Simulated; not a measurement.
# Si2Se2Zr2, PBE: a self-consistent calculation at fixed positions

Program: an electronic-structure code (development build), plane waves with its own PAW datasets. The cell matches entry 9008350 of the Crystallography Open Database, at 1.022 times its volume per atom.

## Input

Lengths are in Å, energies in eV and positions fractional. Keys for the starting density, mixing and convergence are left out.

```yaml
crystal:
  lattice:
    - [3.64992216, 0.0, 0.0]
    - [0.0, 3.64992216, 0.0]
    - [0.0, 0.0, 8.41979835]
  atoms:
    - { symbol: Si, position: [0.0, 0.0, 0.0] }
    - { symbol: Si, position: [0.5, 0.5, 0.0] }
    - { symbol: Se, position: [0.5, 0.0, 0.6219] }
    - { symbol: Se, position: [0.0, 0.5, 0.3781] }
    - { symbol: Zr, position: [0.5, 0.0, 0.2574] }
    - { symbol: Zr, position: [0.0, 0.5, 0.7426] }
kpoints:
  mp_grid: { grid: [5, 5, 2], shift: [0.5, 0.5, 0.5] }
magnetization:
  spin_polarized: false
scf:
  occupations: { method: cold, width: 0.0551 }
hamiltonian:
  pseudopotentials: { kind: paw }
  xc: pbe
basis:
  ecutwfc: 420
```

## Result

- Free energy: -20584.0004 eV per cell, -3430.6667 eV per atom (its zero depends on the PAW datasets)
- Energy extrapolated to zero smearing: -20584.0004 eV per cell
- Valence electrons: 64
- k-points at the start of the run: 6
- Spin: not polarised

Electrons near each atom are the smooth valence density's integral over a sphere (radii in Å: Si 1.40, Se 1.40, Zr 1.40). The spheres may overlap, only waves up to 11 Å⁻¹ are summed, and the values aren't ionic charges.

| Atom | Electrons |
|---|---|
| Si 1 | 3.49 |
| Si 2 | 3.49 |
| Se 3 | 15.17 |
| Se 4 | 15.17 |
| Zr 5 | 10.06 |
| Zr 6 | 10.06 |

Long-wave Fourier components of the smooth valence density, as its integral over the cell times exp(-iG·r), in electrons:

| h k l | d, Å | Re | Im |
|---|---|---|---|
| 0 0 1 | 8.420 | -15.9 | 0.00 |
| 0 0 2 | 4.210 | -10.9 | 0.00 |
| 0 1 1 | 3.349 | 0.00 | 2.88 |
| 0 1 -1 | 3.349 | 0.00 | -2.88 |
| 1 0 1 | 3.349 | 0.00 | -2.88 |
| 1 0 -1 | 3.349 | 0.00 | 2.88 |
| 0 0 3 | 2.807 | 16.8 | 0.00 |
| 0 1 2 | 2.758 | 0.00 | -19.7 |
| 0 1 -2 | 2.758 | 0.00 | 19.7 |
| 1 0 2 | 2.758 | 0.00 | 19.7 |
| 1 0 -2 | 2.758 | 0.00 | -19.7 |
| 1 1 0 | 2.581 | -28.0 | 0.00 |
| 1 -1 0 | 2.581 | -28.0 | 0.00 |
| 1 1 1 | 2.468 | 15.0 | 0.00 |

This state isn't known to be the ground state.
